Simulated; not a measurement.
# Ag6Te4Rb2, PBE: a self-consistent calculation at fixed positions

Program: an electronic-structure code (development build), plane waves with its own PAW datasets. The cell is a slab in vacuum. It was generated, and needn't be a real material.

## Input

Lengths are in Å, energies in eV and positions fractional. Keys for the starting density, mixing and convergence are left out.

```yaml
crystal:
  lattice:
    - [9.092076, 0.0, 0.0]
    - [3.653514, -8.316997, 0.0]
    - [0.0, 0.0, 20.42491709]
  atoms:
    - { symbol: Ag, position: [0.565287, 0.355832, 0.41691672] }
    - { symbol: Ag, position: [0.528395, 0.515684, 0.55539874] }
    - { symbol: Te, position: [0.843366, 0.899841, 0.59867764] }
    - { symbol: Te, position: [0.288677, 0.813151, 0.58283836] }
    - { symbol: Te, position: [0.334822, 0.265428, 0.53010404] }
    - { symbol: Te, position: [0.709786, 0.563987, 0.44453986] }
    - { symbol: Ag, position: [0.632622, 0.015258, 0.49123921] }
    - { symbol: Ag, position: [0.445911, 0.806633, 0.47402743] }
    - { symbol: Rb, position: [0.972068, 0.178948, 0.50503403] }
    - { symbol: Rb, position: [0.078035, 0.681582, 0.45511519] }
    - { symbol: Ag, position: [0.363116, 0.177323, 0.40132236] }
    - { symbol: Ag, position: [0.689932, 0.684654, 0.56945034] }
kpoints:
  mp_grid: { grid: [2, 2, 1], shift: [0.5, 0.0, 0.0] }
magnetization:
  spin_polarized: false
scf:
  occupations: { method: fermi_dirac }
hamiltonian:
  pseudopotentials: { kind: paw }
  xc: pbe
basis:
  ecutwfc: 420
efield:
  axis: 3
  dipole_correction: true
```

## Result

- Free energy: -79996.5684 eV per cell, -6666.3807 eV per atom (its zero depends on the PAW datasets)
- Energy extrapolated to zero smearing: -79996.4554 eV per cell
- Valence electrons: 196
- k-points at the start of the run: 2
- Spin: not polarised

Electrons near each atom are the smooth valence density's integral over a sphere (radii in Å: Ag 1.40, Te 1.40, Rb 1.40). The spheres may overlap, only waves up to 11 Å⁻¹ are summed, and the values aren't ionic charges.

| Atom | Electrons |
|---|---|
| Ag 1 | 17.90 |
| Ag 2 | 18.01 |
| Te 3 | 14.01 |
| Te 4 | 14.06 |
| Te 5 | 14.01 |
| Te 6 | 14.15 |
| Ag 7 | 17.94 |
| Ag 8 | 18.11 |
| Rb 9 | 7.44 |
| Rb 10 | 7.44 |
| Ag 11 | 17.92 |
| Ag 12 | 18.04 |

Long-wave Fourier components of the smooth valence density, as its integral over the cell times exp(-iG·r), in electrons:

| h k l | d, Å | Re | Im |
|---|---|---|---|
| 0 0 1 | 20.425 | -178 | 2.56 |
| 0 0 2 | 10.213 | 130 | -4.39 |
| 1 0 0 | 8.324 | -73.3 | 17.9 |
| 0 1 0 | 8.317 | -1.25 | 16.6 |
| 1 0 1 | 7.709 | 61.1 | -6.00 |
| 1 0 -1 | 7.709 | 73.7 | -27.5 |
| 0 1 1 | 7.703 | -24.4 | -10.6 |
| 0 1 -1 | 7.703 | 27.6 | -20.7 |
| 1 1 0 | 7.610 | -5.93 | -6.49 |
| 1 1 1 | 7.131 | 8.86 | 15.1 |
| 1 1 -1 | 7.131 | 2.58 | 0.56 |
| 0 0 3 | 6.808 | -68.5 | 5.14 |
| 1 0 2 | 6.452 | -42.6 | -2.81 |
| 1 0 -2 | 6.452 | -60.4 | 29.7 |

This state isn't known to be the ground state.
